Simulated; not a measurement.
# As4Pa2, PBE: a self-consistent calculation at fixed positions

Program: an electronic-structure code (development build), plane waves with its own PAW datasets. The cell is strained, with displaced atoms. It was generated, and needn't be a real material.

## Input

Lengths are in Å, energies in eV and positions fractional. Keys for the starting density, mixing and convergence are left out.

```yaml
crystal:
  lattice:
    - [3.994224, 0.027905, -0.082477]
    - [0.027905, 4.089485, -0.034851]
    - [-0.168924, -0.071379, 8.080489]
  atoms:
    - { symbol: As, position: [0.001372, 0.489711, 0.330607] }
    - { symbol: As, position: [0.511005, 0.008313, 0.674169] }
    - { symbol: As, position: [0.022542, 0.987193, 0.997079] }
    - { symbol: As, position: [0.481044, 0.504127, 0.994109] }
    - { symbol: Pa, position: [0.991849, 0.490738, 0.731567] }
    - { symbol: Pa, position: [0.496435, 0.019032, 0.251086] }
kpoints:
  mp_grid: { grid: [5, 5, 3], shift: [0.5, 0.5, 0.0] }
magnetization:
  spin_polarized: false
scf:
  occupations: { method: fermi_dirac }
  lower_state_search: "off"
hamiltonian:
  pseudopotentials: { kind: paw }
  xc: pbe
basis:
  ecutwfc: 420
```

## Result

- Free energy: -46724.9609 eV per cell, -7787.4935 eV per atom (its zero depends on the PAW datasets)
- Energy extrapolated to zero smearing: -46724.8981 eV per cell
- Valence electrons: 86
- k-points at the start of the run: 38
- Spin: not polarised

Electrons near each atom are the smooth valence density's integral over a sphere (radii in Å: As 1.40, Pa 1.40). The spheres may overlap, only waves up to 11 Å⁻¹ are summed, and the values aren't ionic charges.

| Atom | Electrons |
|---|---|
| As 1 | 14.20 |
| As 2 | 14.24 |
| As 3 | 14.25 |
| As 4 | 14.24 |
| Pa 5 | 9.75 |
| Pa 6 | 9.76 |

Long-wave Fourier components of the smooth valence density, as its integral over the cell times exp(-iG·r), in electrons:

| h k l | d, Å | Re | Im |
|---|---|---|---|
| 0 0 1 | 8.074 | 13.5 | 0.90 |
| 0 1 0 | 4.089 | -0.07 | -1.45 |
| 0 0 2 | 4.037 | -3.74 | 0.13 |
| 1 0 0 | 3.991 | -0.01 | -2.15 |
| 0 1 -1 | 3.673 | 1.51 | -5.27 |
| 1 0 -1 | 3.638 | 0.16 | 4.32 |
| 0 1 1 | 3.623 | 0.41 | 9.11 |
| 1 0 1 | 3.521 | -2.14 | -11.0 |
| 1 0 -2 | 2.899 | -0.24 | -18.1 |
| 0 1 -2 | 2.897 | -0.59 | 18.3 |
| 1 1 0 | 2.875 | -8.46 | 0.90 |
| 0 1 2 | 2.849 | -0.56 | -13.3 |
| 1 -1 0 | 2.837 | -8.54 | -0.43 |
| 1 0 2 | 2.781 | 1.34 | 11.8 |

This state isn't known to be the ground state.
